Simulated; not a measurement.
# Sn4Hf4, PBE with spin-orbit coupling: a self-consistent calculation at fixed positions

Program: an electronic-structure code (development build), plane waves with its own PAW datasets. The cell is strained, with displaced atoms. It was generated, and needn't be a real material.

## Input

Lengths are in Å, energies in eV and positions fractional. Keys for the starting density, mixing and convergence are left out.

```yaml
crystal:
  lattice:
    - [5.731927, 0.040994, -0.006761]
    - [0.040994, 5.62191, 0.035126]
    - [-0.006761, 0.035126, 5.70093]
  atoms:
    - { symbol: Sn, position: [0.722204, 0.874605, 0.85452] }
    - { symbol: Sn, position: [0.626871, 0.199535, 0.394883] }
    - { symbol: Sn, position: [0.345488, 0.542391, 0.141963] }
    - { symbol: Sn, position: [0.116883, 0.276304, 0.716819] }
    - { symbol: Hf, position: [0.162939, 0.142052, 0.1746] }
    - { symbol: Hf, position: [0.289647, 0.832312, 0.682531] }
    - { symbol: Hf, position: [0.671513, 0.404448, 0.862731] }
    - { symbol: Hf, position: [0.826046, 0.627892, 0.314389] }
kpoints:
  mp_grid: { grid: [3, 3, 3], shift: [0.0, 0.0, 0.0] }
magnetization:
  noncollinear: true
  spin_orbit: true
scf:
  occupations: { method: fermi_dirac }
hamiltonian:
  pseudopotentials: { kind: paw_fr }
  xc: pbe
basis:
  ecutwfc: 420
```

## Result

- Free energy: -87063.1122 eV per cell, -10882.8890 eV per atom (its zero depends on the PAW datasets)
- Energy extrapolated to zero smearing: -87063.0088 eV per cell
- Valence electrons: 160
- k-points at the start of the run: 14
- Spin: spinor wavefunctions, with every site's spin moment under 0.01 μB

Electrons near each atom are the smooth valence density's integral over a sphere (radii in Å: Sn 1.40, Hf 1.40). The spheres may overlap, only waves up to 11 Å⁻¹ are summed, and the values aren't ionic charges.

| Atom | Electrons |
|---|---|
| Sn 1 | 12.52 |
| Sn 2 | 12.45 |
| Sn 3 | 12.69 |
| Sn 4 | 12.54 |
| Hf 5 | 24.05 |
| Hf 6 | 23.94 |
| Hf 7 | 24.21 |
| Hf 8 | 23.90 |

Long-wave Fourier components of the smooth valence density, as its integral over the cell times exp(-iG·r), in electrons:

| h k l | d, Å | Re | Im |
|---|---|---|---|
| 1 0 0 | 5.731 | -2.24 | 1.19 |
| 0 0 1 | 5.701 | 9.82 | 1.31 |
| 0 1 0 | 5.621 | -10.4 | -5.77 |
| 1 0 -1 | 4.047 | -5.83 | 16.6 |
| 1 1 0 | 4.043 | 2.50 | -33.8 |
| 1 0 1 | 4.037 | -1.57 | -14.0 |
| 0 1 1 | 4.028 | -15.5 | -4.35 |
| 1 -1 0 | 3.985 | 10.4 | -25.7 |
| 0 1 -1 | 3.978 | 0.11 | -19.7 |
| 1 1 1 | 3.309 | 15.8 | 21.5 |
| 1 1 -1 | 3.286 | -1.34 | -30.5 |
| 1 -1 -1 | 3.282 | 30.8 | 34.9 |
| 1 -1 1 | 3.250 | 13.4 | -20.8 |
| 2 0 0 | 2.866 | -51.0 | -18.3 |

This state isn't known to be the ground state.
